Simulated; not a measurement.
# O8Al6Sr2, a composed functional: a self-consistent calculation at fixed positions

Program: an electronic-structure code (development build), plane waves with its own PAW datasets. The cell is a known structure type with other elements put in, at an estimated volume. It was generated, and needn't be a real material.

## Input

Lengths are in Å, energies in eV and positions fractional. Keys for the starting density, mixing and convergence are left out.

```yaml
crystal:
  lattice:
    - [4.861953, 0.0, 0.0]
    - [-2.430977, 4.210576, 0.0]
    - [0.0, 0.0, 9.44654]
  atoms:
    - { symbol: O, position: [0.66667, 0.33333, 0.25] }
    - { symbol: O, position: [0.33333, 0.66667, 0.75] }
    - { symbol: Al, position: [0.0, 0.0, 0.0] }
    - { symbol: Al, position: [0.0, 0.0, 0.5] }
    - { symbol: O, position: [0.66629, 0.0, 0.0] }
    - { symbol: O, position: [0.33371, 0.33371, 0.5] }
    - { symbol: O, position: [0.0, 0.66629, 0.0] }
    - { symbol: O, position: [0.66629, 0.0, 0.5] }
    - { symbol: O, position: [0.33371, 0.33371, 0.0] }
    - { symbol: O, position: [0.0, 0.66629, 0.5] }
    - { symbol: Sr, position: [0.33333, 0.66667, 0.25] }
    - { symbol: Sr, position: [0.66667, 0.33333, 0.75] }
    - { symbol: Al, position: [0.33333, 0.66667, 0.57075] }
    - { symbol: Al, position: [0.33334, 0.66667, 0.92925] }
    - { symbol: Al, position: [0.66667, 0.33333, 0.07075] }
    - { symbol: Al, position: [0.66667, 0.33334, 0.42925] }
kpoints:
  mp_grid: { grid: [4, 4, 2], shift: [0.0, 0.0, 0.0] }
magnetization:
  spin_polarized: false
scf:
  occupations: { method: fermi_dirac }
  lower_state_search: "off"
hamiltonian:
  pseudopotentials: { kind: paw }
  xc: { exchange: b88, correlation: pbe }
basis:
  ecutwfc: 420
```

## Result

- Free energy: -14911.2825 eV per cell, -931.9552 eV per atom (its zero depends on the PAW datasets)
- Energy extrapolated to zero smearing: -14911.2031 eV per cell
- Valence electrons: 86
- k-points at the start of the run: 8
- Spin: not polarised

Electrons near each atom are the smooth valence density's integral over a sphere (radii in Å: O 0.95, Al 1.40, Sr 1.40). The spheres may overlap, only waves up to 11 Å⁻¹ are summed, and the values aren't ionic charges.

| Atom | Electrons |
|---|---|
| O 1 | 5.89 |
| O 2 | 5.89 |
| Al 3 | 5.48 |
| Al 4 | 5.48 |
| O 5 | 6.03 |
| O 6 | 6.03 |
| O 7 | 6.03 |
| O 8 | 6.03 |
| O 9 | 6.03 |
| O 10 | 6.03 |
| Sr 11 | 8.18 |
| Sr 12 | 8.18 |
| Al 13 | 4.84 |
| Al 14 | 4.84 |
| Al 15 | 4.84 |
| Al 16 | 4.84 |

Long-wave Fourier components of the smooth valence density, as its integral over the cell times exp(-iG·r), in electrons:

| h k l | d, Å | Re | Im |
|---|---|---|---|
| 0 0 2 | 4.723 | 13.4 | 0.00 |
| 1 0 0 | 4.211 | -11.1 | 0.00 |
| 1 -1 0 | 4.211 | -11.1 | 0.00 |
| 0 1 0 | 4.211 | -11.1 | 0.00 |
| 1 0 2 | 3.143 | 9.71 | 0.00 |
| 1 0 -2 | 3.143 | 9.71 | 0.00 |
| 1 -1 2 | 3.143 | 9.71 | 0.00 |
| 1 -1 -2 | 3.143 | 9.71 | 0.00 |
| 0 1 2 | 3.143 | 9.71 | 0.00 |
| 0 1 -2 | 3.143 | 9.71 | 0.00 |
| 1 0 3 | 2.522 | -0.08 | 0.00 |
| 1 0 -3 | 2.522 | 0.08 | 0.00 |
| 0 1 3 | 2.522 | 0.08 | 0.00 |
| 0 1 -3 | 2.522 | -0.08 | 0.00 |

This state isn't known to be the ground state.
